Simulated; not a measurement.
# CoF6K2Li, r2SCAN +U: a self-consistent calculation at fixed positions

Program: an electronic-structure code (development build), plane waves with its own PAW datasets. The cell is a known structure type with other elements put in, at an estimated volume. It was generated, and needn't be a real material.

## Input

Lengths are in Å, energies in eV and positions fractional. Keys for the starting density, mixing and convergence are left out.

```yaml
crystal:
  lattice:
    - [0.0, 4.06178744, 4.06178744]
    - [4.06178744, 0.0, 4.06178744]
    - [4.06178744, 4.06178744, 0.0]
  atoms:
    - { symbol: Co, position: [0.0, 0.0, 0.0] }
    - { symbol: F, position: [0.7707, 0.2293, 0.2293] }
    - { symbol: F, position: [0.2293, 0.7707, 0.2293] }
    - { symbol: F, position: [0.2293, 0.7707, 0.7707] }
    - { symbol: F, position: [0.7707, 0.2293, 0.7707] }
    - { symbol: F, position: [0.2293, 0.2293, 0.7707] }
    - { symbol: F, position: [0.7707, 0.7707, 0.2293] }
    - { symbol: K, position: [0.25, 0.25, 0.25] }
    - { symbol: K, position: [0.75, 0.75, 0.75] }
    - { symbol: Li, position: [0.5, 0.5, 0.5] }
  symmetry: { detect: false, time_reversal: true }
kpoints:
  mp_grid: { grid: [4, 4, 4], shift: [0.0, 0.0, 0.0] }
magnetization:
  spin_polarized: true
scf:
  occupations: { method: cold, width: 0.0191 }
  lower_state_search: "off"
hamiltonian:
  pseudopotentials: { kind: paw }
  xc: r2scan
  hubbard:
    projectors: all-electron-ortho-atomic
    sites: [{ species: Co, l: d, u_eff: 3.29 }]
basis:
  ecutwfc: 500
```

## Result

- Free energy: -13289.5336 eV per cell, -1328.9534 eV per atom (its zero depends on the PAW datasets)
- Energy extrapolated to zero smearing: -13289.5336 eV per cell
- Valence electrons: 80
- k-points at the start of the run: 36
- Spin: collinear, with every site's spin moment under 0.01 μB

Electrons near each atom are the smooth valence density's integral over a sphere (radii in Å: Co 1.39, F 0.96, K 1.40, Li 1.40). The spheres may overlap, only waves up to 11 Å⁻¹ are summed, and the values aren't ionic charges.

| Atom | Electrons |
|---|---|
| Co 1 | 17.80 |
| F 2 | 6.75 |
| F 3 | 6.75 |
| F 4 | 6.75 |
| F 5 | 6.75 |
| F 6 | 6.75 |
| F 7 | 6.75 |
| K 8 | 7.84 |
| K 9 | 7.84 |
| Li 10 | 2.67 |

Eigenvalues of the Hubbard occupation matrices (spin up; spin down):

- Co 1 3d: 0.24 0.24 1.00 1.00 1.00; 0.24 0.24 1.00 1.00 1.00

Long-wave Fourier components of the smooth valence density, as its integral over the cell times exp(-iG·r), in electrons:

| h k l | d, Å | Re | Im |
|---|---|---|---|
| 0 0 1 | 4.690 | 17.2 | 0.00 |
| 0 1 0 | 4.690 | 17.2 | 0.00 |
| 1 0 0 | 4.690 | 17.2 | 0.00 |
| 1 1 1 | 4.690 | 17.2 | 0.00 |
| 0 1 1 | 4.062 | 16.2 | 0.00 |
| 1 0 1 | 4.062 | 16.2 | 0.00 |
| 1 1 0 | 4.062 | 16.2 | 0.00 |
| 0 1 -1 | 2.872 | 13.4 | 0.00 |
| 1 0 -1 | 2.872 | 13.4 | 0.00 |
| 1 1 2 | 2.872 | 13.4 | 0.00 |
| 1 2 1 | 2.872 | 13.4 | 0.00 |
| 1 -1 0 | 2.872 | 13.4 | 0.00 |
| 2 1 1 | 2.872 | 13.4 | 0.00 |
| 0 1 2 | 2.449 | 8.17 | 0.00 |

This state isn't known to be the ground state.
